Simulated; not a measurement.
# Cu2Ir4S8, PBE: a self-consistent calculation at fixed positions

Program: an electronic-structure code (development build), plane waves with its own PAW datasets. The cell matches entry 9009941 of the Crystallography Open Database, at 1.043 times its volume per atom.

## Input

Lengths are in Å, energies in eV and positions fractional. Keys for the starting density, mixing and convergence are left out.

```yaml
crystal:
  lattice:
    - [0.0, 4.993362, 4.993362]
    - [4.993362, 0.0, 4.993362]
    - [4.993362, 4.993362, 0.0]
  atoms:
    - { symbol: Cu, position: [0.0, 0.0, 0.0] }
    - { symbol: Cu, position: [0.25, 0.25, 0.25] }
    - { symbol: Ir, position: [0.625, 0.625, 0.625] }
    - { symbol: Ir, position: [0.125, 0.625, 0.625] }
    - { symbol: Ir, position: [0.625, 0.625, 0.125] }
    - { symbol: Ir, position: [0.625, 0.125, 0.625] }
    - { symbol: S, position: [0.385, 0.385, 0.385] }
    - { symbol: S, position: [0.405, 0.865, 0.865] }
    - { symbol: S, position: [0.385, 0.385, 0.845] }
    - { symbol: S, position: [0.865, 0.405, 0.865] }
    - { symbol: S, position: [0.845, 0.385, 0.385] }
    - { symbol: S, position: [0.865, 0.865, 0.865] }
    - { symbol: S, position: [0.385, 0.845, 0.385] }
    - { symbol: S, position: [0.865, 0.865, 0.405] }
kpoints:
  mp_grid: { grid: [3, 3, 3], shift: [0.0, 0.0, 0.0] }
magnetization:
  spin_polarized: false
scf:
  occupations: { method: fermi_dirac }
  lower_state_search: "off"
hamiltonian:
  pseudopotentials: { kind: paw }
  xc: pbe
basis:
  ecutwfc: 420
```

## Result

- Free energy: -68213.4720 eV per cell, -4872.3909 eV per atom (its zero depends on the PAW datasets)
- Energy extrapolated to zero smearing: -68213.3452 eV per cell
- Valence electrons: 154
- k-points at the start of the run: 4
- Spin: not polarised

Electrons near each atom are the smooth valence density's integral over a sphere (radii in Å: Cu 1.40, Ir 1.40, S 1.32). The spheres may overlap, only waves up to 11 Å⁻¹ are summed, and the values aren't ionic charges.

| Atom | Electrons |
|---|---|
| Cu 1 | 18.65 |
| Cu 2 | 18.65 |
| Ir 3 | 16.17 |
| Ir 4 | 16.17 |
| Ir 5 | 16.17 |
| Ir 6 | 16.17 |
| S 7 | 5.51 |
| S 8 | 5.51 |
| S 9 | 5.51 |
| S 10 | 5.51 |
| S 11 | 5.51 |
| S 12 | 5.51 |
| S 13 | 5.51 |
| S 14 | 5.51 |

Long-wave Fourier components of the smooth valence density, as its integral over the cell times exp(-iG·r), in electrons:

| h k l | d, Å | Re | Im |
|---|---|---|---|
| 0 0 1 | 5.766 | -5.56 | 5.56 |
| 0 1 0 | 5.766 | -5.56 | 5.56 |
| 1 0 0 | 5.766 | -5.56 | 5.56 |
| 1 1 1 | 5.766 | -5.56 | -5.56 |
| 1 2 1 | 3.531 | 31.4 | 0.00 |
| 2 1 1 | 3.531 | 31.4 | 0.00 |
| 0 1 -1 | 3.531 | 31.4 | 0.00 |
| 1 0 -1 | 3.531 | 31.4 | 0.00 |
| 1 1 2 | 3.531 | 31.4 | 0.00 |
| 1 -1 0 | 3.531 | 31.4 | 0.00 |
| 0 1 2 | 3.011 | 28.2 | 28.2 |
| 0 2 1 | 3.011 | 28.2 | 28.2 |
| 1 0 2 | 3.011 | 28.2 | 28.2 |
| 1 1 -1 | 3.011 | 28.2 | -28.2 |

This state isn't known to be the ground state.
